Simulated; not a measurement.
# C3NH7, a composed functional: a self-consistent calculation at fixed positions

Program: an electronic-structure code (development build), plane waves with its own PAW datasets. The system is an isolated atom, molecule or cluster in a periodic box.

## Input

Lengths are in Å, energies in eV and positions fractional. Keys for the starting density, mixing and convergence are left out.

```yaml
crystal:
  lattice:
    - [14.270149, 0.0, 0.0]
    - [0.0, 17.187051, 0.0]
    - [0.0, 0.0, 14.406819]
  atoms:
    - { symbol: C, position: [0.494035848, 0.391700438, 0.477781096] }
    - { symbol: C, position: [0.510358419, 0.471252661, 0.526611408] }
    - { symbol: "N", position: [0.490595987, 0.533400666, 0.460917795] }
    - { symbol: C, position: [0.497726852, 0.605207966, 0.483646419] }
    - { symbol: H, position: [0.420116981, 0.386902893, 0.461626784] }
    - { symbol: H, position: [0.532689114, 0.392442009, 0.41613156] }
    - { symbol: H, position: [0.513486237, 0.348816792, 0.522953057] }
    - { symbol: H, position: [0.579883019, 0.474784327, 0.550856464] }
    - { symbol: H, position: [0.465505265, 0.476088809, 0.58386844] }
    - { symbol: H, position: [0.518442099, 0.620383161, 0.55692083] }
    - { symbol: H, position: [0.485186844, 0.651183208, 0.439150318] }
kpoints:
  mp_grid: { grid: [1, 1, 1], shift: [0, 0, 0] }
magnetization:
  spin_polarized: false
scf:
  occupations: { method: fixed }
hamiltonian:
  pseudopotentials: { kind: paw }
  xc:
    exchange: hjs_pbesol
    correlation: pbesol
    exx: { coeff: 0.247, omega: 0.275 }
basis:
  ecutwfc: 420
```

## Result

- Free energy: -1234.2290 eV per cell, -112.2026 eV per atom (its zero depends on the PAW datasets)
- Valence electrons: 24
- k-points at the start of the run: 1
- Spin: not polarised

Electrons near each atom are the smooth valence density's integral over a sphere (radii in Å: C 1.06, N 1.02, H 0.66). The spheres may overlap, only waves up to 11 Å⁻¹ are summed, and the values aren't ionic charges.

| Atom | Electrons |
|---|---|
| C 1 | 4.74 |
| C 2 | 4.80 |
| N 3 | 5.39 |
| C 4 | 4.77 |
| H 5 | 0.88 |
| H 6 | 0.93 |
| H 7 | 0.97 |
| H 8 | 0.93 |
| H 9 | 0.94 |
| H 10 | 0.84 |
| H 11 | 0.95 |

Long-wave Fourier components of the smooth valence density, as its integral over the cell times exp(-iG·r), in electrons:

| h k l | d, Å | Re | Im |
|---|---|---|---|
| 0 1 0 | 17.187 | -20.2 | -0.65 |
| 0 0 1 | 14.407 | -22.7 | -1.41 |
| 1 0 0 | 14.270 | -23.2 | -0.18 |
| 0 1 1 | 11.041 | 19.3 | 1.65 |
| 0 1 -1 | 11.041 | 19.0 | -0.41 |
| 1 1 0 | 10.979 | 19.5 | 0.64 |
| 1 -1 0 | 10.979 | 19.6 | -0.45 |
| 1 0 1 | 10.139 | 21.7 | 1.56 |
| 1 0 -1 | 10.139 | 22.2 | -1.21 |
| 1 1 1 | 8.732 | -18.3 | -1.64 |
| 1 1 -1 | 8.732 | -18.6 | 0.44 |
| 1 -1 1 | 8.732 | -18.2 | -0.58 |
| 1 -1 -1 | 8.732 | -18.9 | 1.42 |
| 0 2 0 | 8.594 | 11.3 | 0.91 |

This state isn't known to be the ground state.
